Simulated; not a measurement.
# Al4Ag4, HSE06: a self-consistent calculation at fixed positions

Program: an electronic-structure code (development build), plane waves with its own PAW datasets. The cell is strained, with displaced atoms. It was generated, and needn't be a real material.

## Input

Lengths are in Å, energies in eV and positions fractional. Keys for the starting density, mixing and convergence are left out.

```yaml
crystal:
  lattice:
    - [4.37401, 2.552052, 0.017781]
    - [-1.439904, 2.520703, 0.008328]
    - [1.472237, 0.887865, 8.66389]
  atoms:
    - { symbol: Al, position: [0.14305, 0.546362, 0.093156] }
    - { symbol: Al, position: [0.574007, 0.946014, 0.141737] }
    - { symbol: Al, position: [0.411721, 0.985223, 0.900989] }
    - { symbol: Al, position: [0.845605, 0.539771, 0.87624] }
    - { symbol: Ag, position: [0.168277, 0.028146, 0.665979] }
    - { symbol: Ag, position: [0.615006, 0.44334, 0.63128] }
    - { symbol: Ag, position: [0.419504, 0.412614, 0.324562] }
    - { symbol: Ag, position: [0.908831, 0.980918, 0.381068] }
kpoints:
  mp_grid: { grid: [3, 4, 1], shift: [0, 0, 0] }
magnetization:
  spin_polarized: false
scf:
  occupations: { method: fermi_dirac }
hamiltonian:
  pseudopotentials: { kind: paw }
  xc: hse06
basis:
  ecutwfc: 420
```

## Result

The hybrid ran on the mesh above. Its free energy and density were then corrected to a 4×6×2 mesh, by adding the change that a PBE run showed between the two meshes.

- Free energy: -32523.9327 eV per cell, -4065.4916 eV per atom (its zero depends on the PAW datasets)
- Valence electrons: 88
- k-points at the start of the run: 7
- Spin: not polarised

Electrons near each atom are the smooth valence density's integral over a sphere (radii in Å: Al 1.40, Ag 1.40). The spheres may overlap, only waves up to 11 Å⁻¹ are summed, and the values aren't ionic charges.

| Atom | Electrons |
|---|---|
| Al 1 | 2.36 |
| Al 2 | 2.89 |
| Al 3 | 2.54 |
| Al 4 | 2.28 |
| Ag 5 | 18.26 |
| Ag 6 | 18.26 |
| Ag 7 | 18.47 |
| Ag 8 | 18.13 |

Long-wave Fourier components of the smooth valence density, as its integral over the cell times exp(-iG·r), in electrons:

| h k l | d, Å | Re | Im |
|---|---|---|---|
| 0 0 1 | 8.658 | -35.2 | 0.37 |
| 1 0 0 | 4.964 | -5.67 | -2.51 |
| 1 0 1 | 4.729 | 2.75 | -1.68 |
| 0 0 2 | 4.329 | -16.0 | -0.95 |
| 1 0 -1 | 3.979 | -2.49 | -4.68 |
| 1 0 2 | 3.639 | 1.65 | 16.1 |
| 1 0 -2 | 2.983 | 8.63 | 2.74 |
| 0 1 0 | 2.903 | 2.35 | -10.9 |
| 0 0 3 | 2.886 | 41.0 | 0.32 |
| 0 1 1 | 2.757 | -2.09 | 8.66 |
| 0 1 -1 | 2.748 | -2.76 | 3.03 |
| 1 0 3 | 2.742 | -3.90 | -21.1 |
| 2 0 1 | 2.522 | 26.7 | -11.6 |
| 1 1 0 | 2.514 | 27.1 | 2.16 |

This state isn't known to be the ground state.
